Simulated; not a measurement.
# Rb4Au2S4Er, r2SCAN: a self-consistent calculation at fixed positions

Program: an electronic-structure code (development build), plane waves with its own PAW datasets. The system is an isolated atom, molecule or cluster in a periodic box.

## Input

Lengths are in Å, energies in eV and positions fractional. Keys for the starting density, mixing and convergence are left out.

```yaml
crystal:
  lattice:
    - [15.684372, 0.0, 0.0]
    - [0.0, 17.439795, 0.0]
    - [0.0, 0.0, 14.616332]
  atoms:
    - { symbol: Rb, position: [0.495674216, 0.70173529, 0.620094065] }
    - { symbol: Rb, position: [0.612983179, 0.646103263, 0.355881031] }
    - { symbol: Rb, position: [0.567846663, 0.29826471, 0.636039385] }
    - { symbol: Au, position: [0.668352972, 0.443728084, 0.46693195] }
    - { symbol: S, position: [0.617914858, 0.552400721, 0.581932778] }
    - { symbol: S, position: [0.427884544, 0.442143222, 0.644118969] }
    - { symbol: S, position: [0.525790768, 0.400998082, 0.428962698] }
    - { symbol: S, position: [0.421732314, 0.587231976, 0.447694646] }
    - { symbol: Er, position: [0.5021951, 0.496925611, 0.527343532] }
    - { symbol: Rb, position: [0.339782578, 0.330180882, 0.47640582] }
    - { symbol: Au, position: [0.331647028, 0.530958433, 0.580706642] }
kpoints:
  mp_grid: { grid: [1, 1, 1], shift: [0.0, 0.0, 0.0] }
magnetization:
  spin_polarized: false
scf:
  occupations: { method: gaussian, width: 0.1337 }
  lower_state_search: standard
hamiltonian:
  pseudopotentials: { kind: paw }
  xc: r2scan
basis:
  ecutwfc: 500
```

## Result

- Free energy: -55160.7540 eV per cell, -5014.6140 eV per atom (its zero depends on the PAW datasets)
- Energy extrapolated to zero smearing: -55160.6567 eV per cell
- Valence electrons: 120
- k-points at the start of the run: 1
- Spin: not polarised

Electrons near each atom are the smooth valence density's integral over a sphere (radii in Å: Rb 1.40, Au 1.40, S 1.32, Er 1.40). The spheres may overlap, only waves up to 11 Å⁻¹ are summed, and the values aren't ionic charges.

| Atom | Electrons |
|---|---|
| Rb 1 | 7.45 |
| Rb 2 | 7.43 |
| Rb 3 | 7.44 |
| Au 4 | 17.79 |
| S 5 | 5.49 |
| S 6 | 5.52 |
| S 7 | 5.52 |
| S 8 | 5.39 |
| Er 9 | 20.96 |
| Rb 10 | 7.44 |
| Au 11 | 17.83 |

Long-wave Fourier components of the smooth valence density, as its integral over the cell times exp(-iG·r), in electrons:

| h k l | d, Å | Re | Im |
|---|---|---|---|
| 0 1 0 | 17.440 | -94.1 | -4.59 |
| 1 0 0 | 15.684 | -88.2 | 1.43 |
| 0 0 1 | 14.616 | -101 | 16.3 |
| 1 1 0 | 11.662 | 69.6 | 1.09 |
| 1 -1 0 | 11.662 | 65.9 | -1.51 |
| 0 1 1 | 11.202 | 83.1 | -5.69 |
| 0 1 -1 | 11.202 | 79.7 | 17.1 |
| 1 0 1 | 10.693 | 84.7 | -14.4 |
| 1 0 -1 | 10.693 | 62.2 | 13.0 |
| 1 1 1 | 9.116 | -73.8 | 11.9 |
| 1 1 -1 | 9.116 | -47.4 | -14.2 |
| 1 -1 1 | 9.116 | -65.5 | 7.03 |
| 1 -1 -1 | 9.116 | -46.8 | -1.14 |
| 0 2 0 | 8.720 | 45.5 | 5.32 |

This state isn't known to be the ground state.
